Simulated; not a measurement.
# Na2N4P2, a composed functional: a self-consistent calculation at fixed positions

Program: an electronic-structure code (development build), plane waves with its own PAW datasets. The cell matches entry 1537232 of the Crystallography Open Database, at 0.991 times its volume per atom.

## Input

Lengths are in Å, energies in eV and positions fractional. Keys for the starting density, mixing and convergence are left out.

```yaml
crystal:
  lattice:
    - [-2.478558, 2.478558, 3.477489]
    - [2.478558, -2.478558, 3.477489]
    - [2.478558, 2.478558, -3.477489]
  atoms:
    - { symbol: Na, position: [0.5, 0.5, 0.0] }
    - { symbol: Na, position: [0.25, 0.75, 0.5] }
    - { symbol: "N", position: [0.375, 0.2489, 0.3739] }
    - { symbol: "N", position: [0.7511, 0.125, 0.1261] }
    - { symbol: "N", position: [0.875, 0.0011, 0.6261] }
    - { symbol: "N", position: [0.9989, 0.625, 0.8739] }
    - { symbol: P, position: [0.0, 0.0, 0.0] }
    - { symbol: P, position: [0.75, 0.25, 0.5] }
kpoints:
  mp_grid: { grid: [5, 5, 5], shift: [0.0, 0.0, 0.0] }
magnetization:
  spin_polarized: false
scf:
  occupations: { method: tetrahedron }
  lower_state_search: "off"
hamiltonian:
  pseudopotentials: { kind: paw }
  xc: { exchange: { b88: 0.5, rpw86: 0.5 }, correlation: lda }
basis:
  ecutwfc: 420
```

## Result

- Free energy: -6142.5902 eV per cell, -767.8238 eV per atom (its zero depends on the PAW datasets)
- Valence electrons: 48
- k-points at the start of the run: 18
- Spin: not polarised

Electrons near each atom are the smooth valence density's integral over a sphere (radii in Å: Na 1.40, N 1.02, P 1.39). The spheres may overlap, only waves up to 11 Å⁻¹ are summed, and the values aren't ionic charges.

| Atom | Electrons |
|---|---|
| Na 1 | 8.47 |
| Na 2 | 8.47 |
| N 3 | 5.42 |
| N 4 | 5.42 |
| N 5 | 5.42 |
| N 6 | 5.42 |
| P 7 | 7.76 |
| P 8 | 7.76 |

Long-wave Fourier components of the smooth valence density, as its integral over the cell times exp(-iG·r), in electrons:

| h k l | d, Å | Re | Im |
|---|---|---|---|
| 0 1 0 | 4.037 | -0.61 | 0.61 |
| 0 1 -1 | 4.037 | -0.61 | -0.61 |
| 1 0 0 | 4.037 | -0.61 | -0.61 |
| 1 0 -1 | 4.037 | -0.61 | 0.61 |
| 1 -1 1 | 2.479 | 8.11 | 0.00 |
| 1 -1 -1 | 2.479 | 8.11 | 0.00 |
| 0 2 -1 | 2.469 | 14.0 | -8.49 |
| 1 1 0 | 2.469 | 14.0 | 8.49 |
| 2 0 -1 | 2.469 | 14.0 | -8.49 |
| 1 1 -2 | 2.469 | 14.0 | 8.49 |
| 1 -2 0 | 2.112 | -4.05 | 10.9 |
| 2 -1 -1 | 2.112 | -4.05 | -10.9 |
| 0 1 1 | 2.112 | -10.9 | -4.05 |
| 0 1 -2 | 2.112 | -4.05 | 10.9 |

This state isn't known to be the ground state.
